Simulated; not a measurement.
# C4SNH7, r2SCAN: a self-consistent calculation at fixed positions

Program: an electronic-structure code (development build), plane waves with its own PAW datasets. The system is an isolated atom, molecule or cluster in a periodic box.

## Input

Lengths are in Å, energies in eV and positions fractional. Keys for the starting density, mixing and convergence are left out.

```yaml
crystal:
  lattice:
    - [12.326923, 0.0, 0.0]
    - [0.0, 12.01513, 0.0]
    - [0.0, 0.0, 13.327751]
  atoms:
    - { symbol: C, position: [0.58466573, 0.606825714, 0.618176882] }
    - { symbol: C, position: [0.588726934, 0.524337909, 0.562010743] }
    - { symbol: C, position: [0.487643046, 0.450639542, 0.540726792] }
    - { symbol: C, position: [0.447328681, 0.422865549, 0.438916692] }
    - { symbol: S, position: [0.332501462, 0.503292905, 0.404427592] }
    - { symbol: "N", position: [0.434842523, 0.413982707, 0.619307649] }
    - { symbol: H, position: [0.652710069, 0.65887011, 0.63599519] }
    - { symbol: H, position: [0.508408549, 0.62523088, 0.657097383] }
    - { symbol: H, position: [0.667498538, 0.503141817, 0.52552125] }
    - { symbol: H, position: [0.432808774, 0.34112989, 0.434344561] }
    - { symbol: H, position: [0.523146205, 0.431694588, 0.389476173] }
    - { symbol: H, position: [0.342218924, 0.498533622, 0.307532742] }
    - { symbol: H, position: [0.453987371, 0.432901921, 0.692467258] }
kpoints:
  mp_grid: { grid: [1, 1, 1], shift: [0.0, 0.0, 0.0] }
magnetization:
  spin_polarized: false
scf:
  occupations: { method: gaussian, width: 0.1932 }
  lower_state_search: "off"
hamiltonian:
  pseudopotentials: { kind: paw }
  xc: r2scan
basis:
  ecutwfc: 500
```

## Result

- Free energy: -2407.2042 eV per cell, -185.1696 eV per atom (its zero depends on the PAW datasets)
- Energy extrapolated to zero smearing: -2407.2042 eV per cell
- Valence electrons: 34
- k-points at the start of the run: 1
- Spin: not polarised

Electrons near each atom are the smooth valence density's integral over a sphere (radii in Å: C 1.06, S 1.32, N 1.02, H 0.66). The spheres may overlap, only waves up to 11 Å⁻¹ are summed, and the values aren't ionic charges.

| Atom | Electrons |
|---|---|
| C 1 | 4.80 |
| C 2 | 4.75 |
| C 3 | 4.73 |
| C 4 | 4.68 |
| S 5 | 5.75 |
| N 6 | 5.33 |
| H 7 | 0.89 |
| H 8 | 0.87 |
| H 9 | 0.84 |
| H 10 | 1.01 |
| H 11 | 0.81 |
| H 12 | 0.81 |
| H 13 | 0.93 |

Long-wave Fourier components of the smooth valence density, as its integral over the cell times exp(-iG·r), in electrons:

| h k l | d, Å | Re | Im |
|---|---|---|---|
| 0 0 1 | 13.328 | -26.7 | 4.48 |
| 1 0 0 | 12.327 | -26.7 | -4.27 |
| 0 1 0 | 12.015 | -29.2 | -2.51 |
| 1 0 1 | 9.050 | 16.0 | -2.26 |
| 1 0 -1 | 9.050 | 26.2 | 8.16 |
| 0 1 1 | 8.924 | 21.4 | -0.63 |
| 0 1 -1 | 8.924 | 24.8 | 5.53 |
| 1 1 0 | 8.604 | 18.6 | 6.94 |
| 1 -1 0 | 8.604 | 26.9 | 1.39 |
| 1 1 1 | 7.229 | -9.27 | -3.35 |
| 1 1 -1 | 7.229 | -20.6 | -7.46 |
| 1 -1 1 | 7.229 | -18.0 | 5.76 |
| 1 -1 -1 | 7.229 | -24.4 | -6.14 |
| 0 0 2 | 6.664 | 10.6 | -5.79 |

This state isn't known to be the ground state.
